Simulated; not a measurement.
# Bi4P8, revPBE with spin-orbit coupling: a self-consistent calculation at fixed positions

Program: an electronic-structure code (development build), plane waves with its own PAW datasets. The cell is a known structure type with other elements put in, at an estimated volume. It was generated, and needn't be a real material.

## Input

Lengths are in Å, energies in eV and positions fractional. Keys for the starting density, mixing and convergence are left out.

```yaml
crystal:
  lattice:
    - [6.592147, 0.0, 0.0]
    - [0.0, 5.364212, 0.0]
    - [3.294218, 0.0, 7.59196]
  atoms:
    - { symbol: Bi, position: [0.74008, 0.45036, 0.39671] }
    - { symbol: Bi, position: [0.75992, 0.95036, 0.10329] }
    - { symbol: Bi, position: [0.25992, 0.54964, 0.60329] }
    - { symbol: Bi, position: [0.24008, 0.04964, 0.89671] }
    - { symbol: P, position: [0.5782, 0.7688, 0.6989] }
    - { symbol: P, position: [0.9218, 0.2688, 0.8011] }
    - { symbol: P, position: [0.4218, 0.2312, 0.3011] }
    - { symbol: P, position: [0.0782, 0.7312, 0.1989] }
    - { symbol: P, position: [0.8274, 0.0953, 0.5828] }
    - { symbol: P, position: [0.6726, 0.5953, 0.9172] }
    - { symbol: P, position: [0.1726, 0.9047, 0.4172] }
    - { symbol: P, position: [0.3274, 0.4047, 0.0828] }
kpoints:
  mp_grid: { grid: [3, 4, 3], shift: [0.0, 0.5, 0.0] }
magnetization:
  noncollinear: true
  spin_orbit: true
scf:
  occupations: { method: cold, width: 0.0172 }
hamiltonian:
  pseudopotentials: { kind: paw_fr }
  xc: revpbe
basis:
  ecutwfc: 420
```

## Result

- Free energy: -55855.5252 eV per cell, -4654.6271 eV per atom (its zero depends on the PAW datasets)
- Energy extrapolated to zero smearing: -55855.5251 eV per cell
- Valence electrons: 100
- k-points at the start of the run: 10
- Spin: spinor wavefunctions, with every site's spin moment under 0.01 μB

Electrons near each atom are the smooth valence density's integral over a sphere (radii in Å: Bi 1.40, P 1.39). The spheres may overlap, only waves up to 11 Å⁻¹ are summed, and the values aren't ionic charges.

| Atom | Electrons |
|---|---|
| Bi 1 | 12.97 |
| Bi 2 | 12.97 |
| Bi 3 | 12.97 |
| Bi 4 | 12.97 |
| P 5 | 4.60 |
| P 6 | 4.60 |
| P 7 | 4.60 |
| P 8 | 4.60 |
| P 9 | 4.59 |
| P 10 | 4.59 |
| P 11 | 4.59 |
| P 12 | 4.59 |

Long-wave Fourier components of the smooth valence density, as its integral over the cell times exp(-iG·r), in electrons:

| h k l | d, Å | Re | Im |
|---|---|---|---|
| 1 0 1 | 6.046 | 17.0 | 0.00 |
| 0 1 1 | 4.381 | 23.5 | 0.00 |
| 0 1 -1 | 4.381 | 23.5 | 0.00 |
| 1 0 -1 | 4.015 | -14.0 | 0.00 |
| 1 1 0 | 4.013 | 5.56 | 0.00 |
| 1 -1 0 | 4.013 | 5.56 | 0.00 |
| 1 1 1 | 4.013 | -1.85 | 0.00 |
| 1 -1 1 | 4.013 | 1.85 | 0.00 |
| 0 0 2 | 3.796 | 7.36 | 0.00 |
| 1 1 -1 | 3.214 | -18.7 | 0.00 |
| 1 -1 -1 | 3.214 | 18.7 | 0.00 |
| 1 1 2 | 3.214 | 39.1 | 0.00 |
| 1 -1 2 | 3.214 | 39.1 | 0.00 |
| 0 1 2 | 3.099 | 10.6 | 0.00 |

This state isn't known to be the ground state.
